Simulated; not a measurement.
# PdV2Br6, PBEsol: a self-consistent calculation at fixed positions

Program: an electronic-structure code (development build), plane waves with its own PAW datasets. The cell is a known structure type with other elements put in, then strained and with its atoms displaced. It was generated, and needn't be a real material.

## Input

Lengths are in Å, energies in eV and positions fractional. Keys for the starting density, mixing and convergence are left out.

```yaml
crystal:
  lattice:
    - [0.026302, 4.85418, 4.814107]
    - [4.892546, 0.013896, 4.826513]
    - [4.904252, 4.878292, 0.00219]
  atoms:
    - { symbol: Pd, position: [0.99118, 0.974967, 0.015717] }
    - { symbol: V, position: [0.242771, 0.277032, 0.257463] }
    - { symbol: V, position: [0.777416, 0.715158, 0.708878] }
    - { symbol: Br, position: [0.760462, 0.231665, 0.241717] }
    - { symbol: Br, position: [0.238628, 0.783871, 0.209834] }
    - { symbol: Br, position: [0.219924, 0.746047, 0.782199] }
    - { symbol: Br, position: [0.780122, 0.220126, 0.790686] }
    - { symbol: Br, position: [0.208465, 0.22894, 0.806554] }
    - { symbol: Br, position: [0.776975, 0.75583, 0.233033] }
kpoints:
  mp_grid: { grid: [3, 3, 3], shift: [0.0, 0.0, 0.5] }
magnetization:
  spin_polarized: false
scf:
  occupations: { method: fermi_dirac, width: 0.0342 }
  lower_state_search: "off"
hamiltonian:
  pseudopotentials: { kind: paw }
  xc: pbesol
basis:
  ecutwfc: 420
```

## Result

- Free energy: -29085.3910 eV per cell, -3231.7101 eV per atom (its zero depends on the PAW datasets)
- Energy extrapolated to zero smearing: -29085.3161 eV per cell
- Valence electrons: 86
- k-points at the start of the run: 14
- Spin: not polarised

Electrons near each atom are the smooth valence density's integral over a sphere (radii in Å: Pd 1.40, V 1.40, Br 1.40). The spheres may overlap, only waves up to 11 Å⁻¹ are summed, and the values aren't ionic charges.

| Atom | Electrons |
|---|---|
| Pd 1 | 18.80 |
| V 2 | 11.39 |
| V 3 | 11.40 |
| Br 4 | 6.15 |
| Br 5 | 6.35 |
| Br 6 | 6.22 |
| Br 7 | 6.41 |
| Br 8 | 6.22 |
| Br 9 | 6.48 |

Long-wave Fourier components of the smooth valence density, as its integral over the cell times exp(-iG·r), in electrons:

| h k l | d, Å | Re | Im |
|---|---|---|---|
| 1 1 1 | 5.621 | 23.9 | 1.95 |
| 0 0 1 | 5.618 | 18.7 | -2.32 |
| 0 1 0 | 5.600 | 14.6 | 2.35 |
| 1 0 0 | 5.581 | 23.0 | 0.81 |
| 0 1 1 | 4.885 | 5.20 | -2.57 |
| 1 0 1 | 4.859 | 4.54 | -1.91 |
| 1 1 0 | 4.819 | 3.85 | 3.70 |
| 1 1 2 | 3.459 | 22.6 | 2.63 |
| 1 2 1 | 3.436 | 21.4 | 3.33 |
| 1 -1 0 | 3.432 | 22.9 | -2.46 |
| 1 0 -1 | 3.426 | 23.5 | -3.41 |
| 0 1 -1 | 3.425 | 24.1 | 1.66 |
| 2 1 1 | 3.418 | 23.8 | 3.81 |
| 1 2 2 | 2.949 | 2.00 | 0.00 |

This state isn't known to be the ground state.
